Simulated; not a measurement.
# TlO2, r2SCAN: a self-consistent calculation at fixed positions

Program: an electronic-structure code (development build), plane waves with its own PAW datasets. The system is an isolated atom, molecule or cluster in a periodic box.

## Input

Lengths are in Å, energies in eV and positions fractional. Keys for the starting density, mixing and convergence are left out.

```yaml
crystal:
  lattice:
    - [11.465927, 0.0, 0.0]
    - [0.0, 11.465927, 0.0]
    - [0.0, 0.0, 11.465927]
  atoms:
    - { symbol: Tl, position: [0.5, 0.5, 0.5] }
    - { symbol: O, position: [0.5, 0.5, 0.662637134] }
    - { symbol: O, position: [0.5, 0.5, 0.337362866] }
kpoints:
  mp_grid: { grid: [1, 1, 1], shift: [0.0, 0.0, 0.0] }
magnetization:
  spin_polarized: true
scf:
  occupations: { method: fermi_dirac }
hamiltonian:
  pseudopotentials: { kind: paw }
  xc: r2scan
basis:
  ecutwfc: 500
```

## Result

- Free energy: -12588.3537 eV per cell, -4196.1179 eV per atom (its zero depends on the PAW datasets)
- Energy extrapolated to zero smearing: -12588.3454 eV per cell
- Valence electrons: 25
- k-points at the start of the run: 1 (the crystal's symmetry wasn't imposed)
- Spin: collinear
- Total spin moment of the cell: about -1.0 μB

Electrons near each atom are the smooth valence density's integral over a sphere (radii in Å: Tl 1.40, O 0.95). The spheres may overlap, only waves up to 11 Å⁻¹ are summed, and the values aren't ionic charges. The spin moments are the program's own, from other spheres that don't overlap.

| Atom | Electrons | Spin moment, μB |
|---|---|---|
| Tl 1 | 11.81 | -0.04 |
| O 2 | 5.50 | -0.45 |
| O 3 | 5.50 | -0.45 |

Long-wave Fourier components of the smooth valence density, as its integral over the cell times exp(-iG·r), in electrons:

| h k l | d, Å | Re | Im |
|---|---|---|---|
| 0 0 1 | 11.466 | -18.1 | 0.00 |
| 0 1 0 | 11.466 | -24.1 | 0.00 |
| 1 0 0 | 11.466 | -24.1 | 0.00 |
| 0 1 1 | 8.108 | 17.5 | 0.00 |
| 0 1 -1 | 8.108 | 17.5 | 0.00 |
| 1 0 1 | 8.108 | 17.5 | 0.00 |
| 1 0 -1 | 8.108 | 17.5 | 0.00 |
| 1 1 0 | 8.108 | 23.3 | 0.00 |
| 1 -1 0 | 8.108 | 23.3 | 0.00 |
| 1 1 1 | 6.620 | -16.9 | 0.00 |
| 1 1 -1 | 6.620 | -16.9 | 0.00 |
| 1 -1 1 | 6.620 | -16.9 | 0.00 |
| 1 -1 -1 | 6.620 | -16.9 | 0.00 |
| 0 0 2 | 5.733 | 4.87 | 0.00 |

This state isn't known to be the ground state.
